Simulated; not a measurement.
# Ce3Ga, PBE: a self-consistent calculation at fixed positions

Program: an electronic-structure code (development build), plane waves with its own PAW datasets. The cell matches entry 1525487 of the Crystallography Open Database, at 0.987 times its volume per atom.

## Input

Lengths are in Å, energies in eV and positions fractional. Keys for the starting density, mixing and convergence are left out.

```yaml
crystal:
  lattice:
    - [5.376897, 0.0, 0.0]
    - [0.0, 5.376897, 0.0]
    - [0.0, 0.0, 5.376897]
  atoms:
    - { symbol: Ce, position: [0.0, 0.5, 0.5] }
    - { symbol: Ce, position: [0.5, 0.0, 0.5] }
    - { symbol: Ce, position: [0.5, 0.5, 0.0] }
    - { symbol: Ga, position: [0.0, 0.0, 0.0] }
kpoints:
  mp_grid: { grid: [4, 4, 4], shift: [0.5, 0.5, 0.5] }
magnetization:
  spin_polarized: false
scf:
  occupations: { method: fermi_dirac }
  lower_state_search: "off"
hamiltonian:
  pseudopotentials: { kind: paw }
  xc: pbe
basis:
  ecutwfc: 420
```

## Result

- Free energy: -23508.8141 eV per cell, -5877.2035 eV per atom (its zero depends on the PAW datasets)
- Energy extrapolated to zero smearing: -23508.3550 eV per cell
- Valence electrons: 49
- k-points at the start of the run: 4
- Spin: not polarised

Electrons near each atom are the smooth valence density's integral over a sphere (radii in Å: Ce 1.40, Ga 1.40). The spheres may overlap, only waves up to 11 Å⁻¹ are summed, and the values aren't ionic charges.

| Atom | Electrons |
|---|---|
| Ce 1 | 9.28 |
| Ce 2 | 9.28 |
| Ce 3 | 9.28 |
| Ga 4 | 11.60 |

Long-wave Fourier components of the smooth valence density, as its integral over the cell times exp(-iG·r), in electrons:

| h k l | d, Å | Re | Im |
|---|---|---|---|
| 0 0 1 | 5.377 | 2.86 | 0.00 |
| 0 1 0 | 5.377 | 2.86 | 0.00 |
| 1 0 0 | 5.377 | 2.86 | 0.00 |
| 0 1 1 | 3.802 | 3.97 | 0.00 |
| 0 1 -1 | 3.802 | 3.97 | 0.00 |
| 1 0 1 | 3.802 | 3.97 | 0.00 |
| 1 0 -1 | 3.802 | 3.97 | 0.00 |
| 1 1 0 | 3.802 | 3.97 | 0.00 |
| 1 -1 0 | 3.802 | 3.97 | 0.00 |
| 1 1 1 | 3.104 | 23.5 | 0.00 |
| 1 1 -1 | 3.104 | 23.5 | 0.00 |
| 1 -1 1 | 3.104 | 23.5 | 0.00 |
| 1 -1 -1 | 3.104 | 23.5 | 0.00 |
| 0 0 2 | 2.688 | 19.6 | 0.00 |

This state isn't known to be the ground state.
